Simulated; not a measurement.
# NiO3Ca2, r2SCAN +U: a self-consistent calculation at fixed positions

Program: an electronic-structure code (development build), plane waves with its own PAW datasets. The cell is a known structure type with other elements put in, then strained and with its atoms displaced. It was generated, and needn't be a real material.

## Input

Lengths are in Å, energies in eV and positions fractional. Keys for the starting density, mixing and convergence are left out.

```yaml
crystal:
  lattice:
    - [2.393849, 2.259155, -0.014626]
    - [2.3685, -2.232273, -0.010137]
    - [1.567633, 0.019109, -10.714748]
  atoms:
    - { symbol: Ni, position: [0.776148, 0.749588, 0.493152] }
    - { symbol: O, position: [0.191312, 0.135878, 0.499396] }
    - { symbol: O, position: [0.89762, 0.816956, 0.312088] }
    - { symbol: Ca, position: [0.304144, 0.306011, 0.280907] }
    - { symbol: Ca, position: [0.245643, 0.152283, 0.720408] }
    - { symbol: O, position: [0.720466, 0.721102, 0.675883] }
kpoints:
  mp_grid: { grid: [6, 6, 2], shift: [0.5, 0.5, 0.0] }
magnetization:
  spin_polarized: true
scf:
  occupations: { method: cold, width: 0.0147 }
hamiltonian:
  pseudopotentials: { kind: paw }
  xc: r2scan
  hubbard:
    projectors: all-electron-ortho-atomic
    sites: [{ species: Ni, l: d, u_eff: 4.77 }]
basis:
  ecutwfc: 500
```

## Result

- Free energy: -11197.9272 eV per cell, -1866.3212 eV per atom (its zero depends on the PAW datasets)
- Energy extrapolated to zero smearing: -11197.9272 eV per cell
- Valence electrons: 56
- k-points at the start of the run: 36
- Spin: collinear
- Total spin moment of the cell: about 1.9 μB

Electrons near each atom are the smooth valence density's integral over a sphere (radii in Å: Ni 1.38, O 0.95, Ca 1.40). The spheres may overlap, only waves up to 11 Å⁻¹ are summed, and the values aren't ionic charges. The spin moments are the program's own, from other spheres that don't overlap.

| Atom | Electrons | Spin moment, μB |
|---|---|---|
| Ni 1 | 17.62 | 1.65 |
| O 2 | 5.67 | 0.08 |
| O 3 | 5.76 | 0.00 |
| Ca 4 | 8.82 | 0.00 |
| Ca 5 | 8.67 | 0.00 |
| O 6 | 5.73 | -0.01 |

Eigenvalues of the Hubbard occupation matrices (spin up; spin down):

- Ni 1 3d: 0.97 0.99 1.00 1.00 1.00; 0.09 0.16 1.00 1.00 1.00

Long-wave Fourier components of the smooth valence density, as its integral over the cell times exp(-iG·r), in electrons:

| h k l | d, Å | Re | Im |
|---|---|---|---|
| 0 0 1 | 10.706 | -32.0 | -0.95 |
| 0 0 2 | 5.353 | -0.62 | 0.96 |
| 0 0 3 | 3.569 | -2.52 | -0.90 |
| 1 0 0 | 3.268 | 5.17 | 5.23 |
| 0 1 0 | 3.232 | 5.61 | 8.92 |
| 1 0 1 | 3.222 | -5.37 | -12.5 |
| 0 1 1 | 3.185 | -3.98 | -9.20 |
| 1 0 -1 | 3.037 | -3.90 | -7.59 |
| 0 1 -1 | 3.011 | -3.30 | -14.2 |
| 1 0 2 | 2.930 | 3.80 | 16.8 |
| 0 1 2 | 2.900 | 0.78 | 13.2 |
| 0 0 4 | 2.677 | 23.3 | 1.95 |
| 1 0 -2 | 2.667 | 2.63 | 11.0 |
| 0 1 -2 | 2.651 | 0.99 | 12.4 |

This state isn't known to be the ground state.
